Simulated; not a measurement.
# Na4H4, a composed functional: a self-consistent calculation at fixed positions

Program: an electronic-structure code (development build), plane waves with its own PAW datasets. The cell is strained, with displaced atoms. It was generated, and needn't be a real material.

## Input

Lengths are in Å, energies in eV and positions fractional. Keys for the starting density, mixing and convergence are left out.

```yaml
crystal:
  lattice:
    - [-4.859708, 0.036379, 0.018618]
    - [-0.018618, -0.013124, 4.83326]
    - [2.384166, 4.826585, 2.394197]
  atoms:
    - { symbol: Na, position: [0.049367, 0.955636, 0.987522] }
    - { symbol: Na, position: [0.490328, 0.553854, 0.968122] }
    - { symbol: Na, position: [0.674645, 0.767945, 0.486314] }
    - { symbol: Na, position: [0.232309, 0.220319, 0.494492] }
    - { symbol: H, position: [0.736005, 0.252358, 0.473556] }
    - { symbol: H, position: [0.282889, 0.748529, 0.504646] }
    - { symbol: H, position: [0.005846, 0.514009, 0.950988] }
    - { symbol: H, position: [0.515714, 0.009489, 0.010519] }
kpoints:
  mp_grid: { grid: [4, 4, 4], shift: [0.5, 0.0, 0.5] }
magnetization:
  spin_polarized: false
scf:
  occupations: { method: fermi_dirac, width: 0.0108 }
  lower_state_search: "off"
hamiltonian:
  pseudopotentials: { kind: paw }
  xc: { exchange: r2scan, correlation: pbe }
basis:
  ecutwfc: 500
```

## Result

- Free energy: -6020.6689 eV per cell, -752.5836 eV per atom (its zero depends on the PAW datasets)
- Energy extrapolated to zero smearing: -6020.6689 eV per cell
- Valence electrons: 40
- k-points at the start of the run: 32
- Spin: not polarised

Electrons near each atom are the smooth valence density's integral over a sphere (radii in Å: Na 1.40, H 0.66). The spheres may overlap, only waves up to 11 Å⁻¹ are summed, and the values aren't ionic charges.

| Atom | Electrons |
|---|---|
| Na 1 | 8.27 |
| Na 2 | 8.28 |
| Na 3 | 8.35 |
| Na 4 | 8.25 |
| H 5 | 0.63 |
| H 6 | 0.65 |
| H 7 | 0.63 |
| H 8 | 0.63 |

Long-wave Fourier components of the smooth valence density, as its integral over the cell times exp(-iG·r), in electrons:

| h k l | d, Å | Re | Im |
|---|---|---|---|
| 0 0 1 | 4.851 | -0.19 | 1.33 |
| 1 0 0 | 4.371 | -3.26 | -3.45 |
| 0 1 0 | 4.336 | 2.35 | 4.69 |
| 1 0 -1 | 4.319 | 1.81 | -1.60 |
| 0 1 1 | 4.316 | -2.42 | 3.09 |
| 1 1 0 | 3.440 | 0.49 | -6.53 |
| 1 -1 -1 | 3.413 | -0.72 | -5.55 |
| 1 1 1 | 2.815 | 21.8 | 4.75 |
| 1 -1 0 | 2.811 | 20.1 | 2.10 |
| 1 1 -1 | 2.797 | 21.6 | 0.36 |
| 1 -1 -2 | 2.773 | 20.5 | -2.08 |
| 1 0 1 | 2.711 | 2.86 | -1.88 |
| 0 1 -1 | 2.695 | -1.24 | 4.88 |
| 0 1 2 | 2.681 | 1.01 | 2.07 |

This state isn't known to be the ground state.
